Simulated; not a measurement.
# Rh3NdB, a composed functional: a self-consistent calculation at fixed positions

Program: an electronic-structure code (development build), plane waves with its own PAW datasets. The cell matches entry 1511263 of the Crystallography Open Database, at 1.005 times its volume per atom.

## Input

Lengths are in Å, energies in eV and positions fractional. Keys for the starting density, mixing and convergence are left out.

```yaml
crystal:
  lattice:
    - [4.217448, 0.0, 0.0]
    - [0.0, 4.217448, 0.0]
    - [0.0, 0.0, 4.217448]
  atoms:
    - { symbol: Rh, position: [0.0, 0.5, 0.5] }
    - { symbol: Rh, position: [0.5, 0.0, 0.5] }
    - { symbol: Rh, position: [0.5, 0.5, 0.0] }
    - { symbol: Nd, position: [0.0, 0.0, 0.0] }
    - { symbol: B, position: [0.5, 0.5, 0.5] }
kpoints:
  mp_grid: { grid: [4, 4, 4], shift: [0.5, 0.5, 0.5] }
magnetization:
  spin_polarized: false
scf:
  occupations: { method: fermi_dirac, width: 0.0356 }
  lower_state_search: "off"
hamiltonian:
  pseudopotentials: { kind: paw }
  xc: { exchange: { rpw86: 0.26, b88: 0.74 }, correlation: lyp }
basis:
  ecutwfc: 420
```

## Result

- Free energy: -26790.2164 eV per cell, -5358.0433 eV per atom (its zero depends on the PAW datasets)
- Energy extrapolated to zero smearing: -26790.1692 eV per cell
- Valence electrons: 68
- k-points at the start of the run: 4
- Spin: not polarised

Electrons near each atom are the smooth valence density's integral over a sphere (radii in Å: Rh 1.40, Nd 1.40, B 1.15). The spheres may overlap, only waves up to 11 Å⁻¹ are summed, and the values aren't ionic charges.

| Atom | Electrons |
|---|---|
| Rh 1 | 16.48 |
| Rh 2 | 16.48 |
| Rh 3 | 16.48 |
| Nd 4 | 11.67 |
| B 5 | 3.36 |

Long-wave Fourier components of the smooth valence density, as its integral over the cell times exp(-iG·r), in electrons:

| h k l | d, Å | Re | Im |
|---|---|---|---|
| 0 0 1 | 4.217 | -6.14 | 0.00 |
| 0 1 0 | 4.217 | -6.14 | 0.00 |
| 1 0 0 | 4.217 | -6.14 | 0.00 |
| 0 1 1 | 2.982 | -2.87 | 0.00 |
| 0 1 -1 | 2.982 | -2.87 | 0.00 |
| 1 0 1 | 2.982 | -2.87 | 0.00 |
| 1 0 -1 | 2.982 | -2.87 | 0.00 |
| 1 1 0 | 2.982 | -2.87 | 0.00 |
| 1 -1 0 | 2.982 | -2.87 | 0.00 |
| 1 1 1 | 2.435 | 29.9 | 0.00 |
| 1 1 -1 | 2.435 | 29.9 | 0.00 |
| 1 -1 1 | 2.435 | 29.9 | 0.00 |
| 1 -1 -1 | 2.435 | 29.9 | 0.00 |
| 0 0 2 | 2.109 | 25.8 | 0.00 |

This state isn't known to be the ground state.
